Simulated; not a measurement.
# La2Ge2Hg2S8, a composed functional: a self-consistent calculation at fixed positions

Program: an electronic-structure code (development build), plane waves with its own PAW datasets. The cell is a known structure type with other elements put in, then strained and with its atoms displaced. It was generated, and needn't be a real material.

## Input

Lengths are in Å, energies in eV and positions fractional. Keys for the starting density, mixing and convergence are left out.

```yaml
crystal:
  lattice:
    - [-10.37484, -0.023008, -0.054489]
    - [0.00528, -5.248469, 3.18973]
    - [0.028093, 5.22492, 3.151607]
  atoms:
    - { symbol: La, position: [0.010572, 0.274366, 0.268764] }
    - { symbol: La, position: [0.50722, 0.257203, 0.275478] }
    - { symbol: Ge, position: [0.760161, 0.499438, 0.931571] }
    - { symbol: Ge, position: [0.244685, 0.956035, 0.53706] }
    - { symbol: Hg, position: [0.744135, 0.869187, 0.542993] }
    - { symbol: Hg, position: [0.246977, 0.545123, 0.872648] }
    - { symbol: S, position: [0.939942, 0.75289, 0.187051] }
    - { symbol: S, position: [0.091118, 0.169073, 0.71871] }
    - { symbol: S, position: [0.571358, 0.736897, 0.198548] }
    - { symbol: S, position: [0.426017, 0.180781, 0.700205] }
    - { symbol: S, position: [0.745562, 0.178198, 0.001046] }
    - { symbol: S, position: [0.267777, 0.981626, 0.127324] }
    - { symbol: S, position: [0.754558, 0.434739, 0.548201] }
    - { symbol: S, position: [0.254907, 0.567089, 0.431031] }
kpoints:
  mp_grid: { grid: [2, 4, 4], shift: [0.5, 0.5, 0.5] }
magnetization:
  spin_polarized: false
scf:
  occupations: { method: cold, width: 0.1452 }
  lower_state_search: "off"
hamiltonian:
  pseudopotentials: { kind: paw }
  xc: { exchange: rpw86, correlation: pbe }
basis:
  ecutwfc: 420
```

## Result

- Free energy: -56396.7569 eV per cell, -4028.3398 eV per atom (its zero depends on the PAW datasets)
- Energy extrapolated to zero smearing: -56396.7604 eV per cell
- Valence electrons: 138
- k-points at the start of the run: 16
- Spin: not polarised

Electrons near each atom are the smooth valence density's integral over a sphere (radii in Å: La 1.40, Ge 1.40, Hg 1.40, S 1.32). The spheres may overlap, only waves up to 11 Å⁻¹ are summed, and the values aren't ionic charges.

| Atom | Electrons |
|---|---|
| La 1 | 8.06 |
| La 2 | 8.10 |
| Ge 3 | 13.13 |
| Ge 4 | 13.44 |
| Hg 5 | 18.55 |
| Hg 6 | 18.61 |
| S 7 | 5.24 |
| S 8 | 5.53 |
| S 9 | 5.25 |
| S 10 | 5.34 |
| S 11 | 5.44 |
| S 12 | 5.37 |
| S 13 | 5.44 |
| S 14 | 5.43 |

Long-wave Fourier components of the smooth valence density, as its integral over the cell times exp(-iG·r), in electrons:

| h k l | d, Å | Re | Im |
|---|---|---|---|
| 1 0 0 | 10.374 | -0.03 | -1.23 |
| 0 1 0 | 5.442 | -4.56 | 2.91 |
| 0 0 1 | 5.407 | -7.20 | 5.74 |
| 0 1 -1 | 5.237 | -28.8 | -0.24 |
| 2 0 0 | 5.187 | -50.1 | -2.37 |
| 1 -1 0 | 4.833 | 1.93 | -0.91 |
| 1 0 -1 | 4.817 | -4.55 | -2.47 |
| 1 1 0 | 4.806 | -5.55 | -0.22 |
| 1 0 1 | 4.772 | 8.02 | -0.99 |
| 1 1 -1 | 4.683 | 16.6 | -0.01 |
| 1 -1 1 | 4.666 | -17.9 | 0.28 |
| 2 -1 0 | 3.767 | 6.71 | 22.0 |
| 2 0 -1 | 3.764 | 4.82 | 32.5 |
| 2 1 0 | 3.742 | 6.18 | -25.6 |

This state isn't known to be the ground state.
